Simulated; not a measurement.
# K2La2Ti2O8, r2SCAN: a self-consistent calculation at fixed positions

Program: an electronic-structure code (development build), plane waves with its own PAW datasets. The cell is strained, with displaced atoms. It was generated, and needn't be a real material.

## Input

Lengths are in Å, energies in eV and positions fractional. Keys for the starting density, mixing and convergence are left out.

```yaml
crystal:
  lattice:
    - [3.7303, 0.030575, -0.007749]
    - [0.030575, 3.892592, 0.015183]
    - [-0.027169, 0.053237, 13.629438]
  atoms:
    - { symbol: K, position: [0.219976, 0.263889, 0.601878] }
    - { symbol: K, position: [0.746806, 0.760722, 0.422601] }
    - { symbol: La, position: [0.256792, 0.249008, 0.897748] }
    - { symbol: La, position: [0.744038, 0.752081, 0.102746] }
    - { symbol: Ti, position: [0.763423, 0.729006, 0.74673] }
    - { symbol: Ti, position: [0.210189, 0.263675, 0.256947] }
    - { symbol: O, position: [0.749716, 0.193197, 0.768397] }
    - { symbol: O, position: [0.246298, 0.738312, 0.762801] }
    - { symbol: O, position: [0.269878, 0.775133, 0.236328] }
    - { symbol: O, position: [0.729439, 0.270025, 0.235903] }
    - { symbol: O, position: [0.248958, 0.270992, 0.38864] }
    - { symbol: O, position: [0.771226, 0.765016, 0.614536] }
    - { symbol: O, position: [0.268251, 0.260663, 0.069841] }
    - { symbol: O, position: [0.747848, 0.752109, 0.928813] }
kpoints:
  mp_grid: { grid: [5, 5, 2], shift: [0.5, 0.5, 0.5] }
magnetization:
  spin_polarized: false
scf:
  occupations: { method: fermi_dirac }
  lower_state_search: "off"
hamiltonian:
  pseudopotentials: { kind: paw }
  xc: r2scan
basis:
  ecutwfc: 500
```

## Result

- Free energy: -25195.1602 eV per cell, -1799.6543 eV per atom (its zero depends on the PAW datasets)
- Energy extrapolated to zero smearing: -25195.1602 eV per cell
- Valence electrons: 112
- k-points at the start of the run: 25
- Spin: not polarised

Electrons near each atom are the smooth valence density's integral over a sphere (radii in Å: K 1.40, La 1.40, Ti 1.40, O 0.95). The spheres may overlap, only waves up to 11 Å⁻¹ are summed, and the values aren't ionic charges.

| Atom | Electrons |
|---|---|
| K 1 | 7.91 |
| K 2 | 7.88 |
| La 3 | 8.18 |
| La 4 | 8.17 |
| Ti 5 | 12.43 |
| Ti 6 | 12.27 |
| O 7 | 5.80 |
| O 8 | 5.84 |
| O 9 | 5.76 |
| O 10 | 5.82 |
| O 11 | 5.68 |
| O 12 | 5.70 |
| O 13 | 5.67 |
| O 14 | 5.67 |

Long-wave Fourier components of the smooth valence density, as its integral over the cell times exp(-iG·r), in electrons:

| h k l | d, Å | Re | Im |
|---|---|---|---|
| 0 0 1 | 13.629 | 5.02 | 1.21 |
| 0 0 2 | 6.814 | -23.2 | -0.27 |
| 0 0 3 | 4.543 | 1.13 | -0.44 |
| 0 1 0 | 3.892 | -0.71 | 0.31 |
| 0 1 1 | 3.750 | -14.6 | 0.83 |
| 0 1 -1 | 3.735 | 15.2 | -1.72 |
| 1 0 0 | 3.730 | 2.20 | 0.33 |
| 1 0 -1 | 3.601 | 11.9 | -1.48 |
| 1 0 1 | 3.594 | -16.7 | 1.29 |
| 0 0 4 | 3.407 | 7.28 | 1.47 |
| 0 1 2 | 3.391 | 2.75 | 1.19 |
| 0 1 -2 | 3.368 | -2.54 | 0.69 |
| 1 0 -2 | 3.278 | -3.57 | 2.07 |
| 1 0 2 | 3.266 | 0.28 | 0.15 |

This state isn't known to be the ground state.
